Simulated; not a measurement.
# FeSnAg2S4, a composed functional: a self-consistent calculation at fixed positions

Program: an electronic-structure code (development build), plane waves with its own PAW datasets. The cell is strained, with displaced atoms. It was generated, and needn't be a real material.

## Input

Lengths are in Å, energies in eV and positions fractional. Keys for the starting density, mixing and convergence are left out.

```yaml
crystal:
  lattice:
    - [-0.06515, 5.615334, 0.019231]
    - [5.68106, -0.06515, 0.018506]
    - [2.790288, 2.756732, -5.33973]
  atoms:
    - { symbol: Fe, position: [0.93343, 0.915414, 0.03975] }
    - { symbol: Sn, position: [0.481396, 0.504619, 0.000249] }
    - { symbol: Ag, position: [0.235419, 0.74439, 0.509024] }
    - { symbol: Ag, position: [0.737546, 0.274518, 0.446346] }
    - { symbol: S, position: [0.380911, 0.367707, 0.731687] }
    - { symbol: S, position: [0.595175, 0.110983, 0.261969] }
    - { symbol: S, position: [0.84826, 0.926967, 0.741037] }
    - { symbol: S, position: [0.179113, 0.64046, 0.243847] }
kpoints:
  mp_grid: { grid: [4, 4, 4], shift: [0.0, 0.5, 0.0] }
magnetization:
  spin_polarized: false
scf:
  occupations: { method: fermi_dirac }
  lower_state_search: "off"
hamiltonian:
  pseudopotentials: { kind: paw }
  xc: { exchange: r2scan, correlation: pbesol }
basis:
  ecutwfc: 500
```

## Result

- Free energy: -29395.6150 eV per cell, -3674.4519 eV per atom (its zero depends on the PAW datasets)
- Energy extrapolated to zero smearing: -29395.5814 eV per cell
- Valence electrons: 92
- k-points at the start of the run: 32
- Spin: not polarised

Electrons near each atom are the smooth valence density's integral over a sphere (radii in Å: Fe 1.40, Sn 1.40, Ag 1.40, S 1.32). The spheres may overlap, only waves up to 11 Å⁻¹ are summed, and the values aren't ionic charges.

| Atom | Electrons |
|---|---|
| Fe 1 | 15.28 |
| Sn 2 | 12.36 |
| Ag 3 | 18.39 |
| Ag 4 | 18.39 |
| S 5 | 5.43 |
| S 6 | 5.66 |
| S 7 | 5.49 |
| S 8 | 5.73 |

Long-wave Fourier components of the smooth valence density, as its integral over the cell times exp(-iG·r), in electrons:

| h k l | d, Å | Re | Im |
|---|---|---|---|
| 0 0 1 | 5.358 | -7.94 | -7.98 |
| 0 1 0 | 5.032 | -0.46 | 6.73 |
| 0 1 1 | 5.005 | 0.73 | 4.96 |
| 1 0 0 | 4.987 | -0.50 | 3.43 |
| 1 0 1 | 4.959 | 7.12 | 3.36 |
| 1 -1 0 | 4.040 | -7.22 | -2.20 |
| 1 1 1 | 3.947 | -9.85 | 3.49 |
| 1 -1 -1 | 3.226 | 46.8 | -8.43 |
| 1 -1 1 | 3.225 | 42.8 | 15.7 |
| 1 1 0 | 3.193 | 42.4 | 22.3 |
| 1 1 2 | 3.164 | 42.8 | 2.08 |
| 0 1 -1 | 3.033 | 6.03 | 6.88 |
| 1 0 -1 | 3.023 | -2.51 | 5.68 |
| 0 1 2 | 3.015 | 9.88 | 3.29 |

This state isn't known to be the ground state.
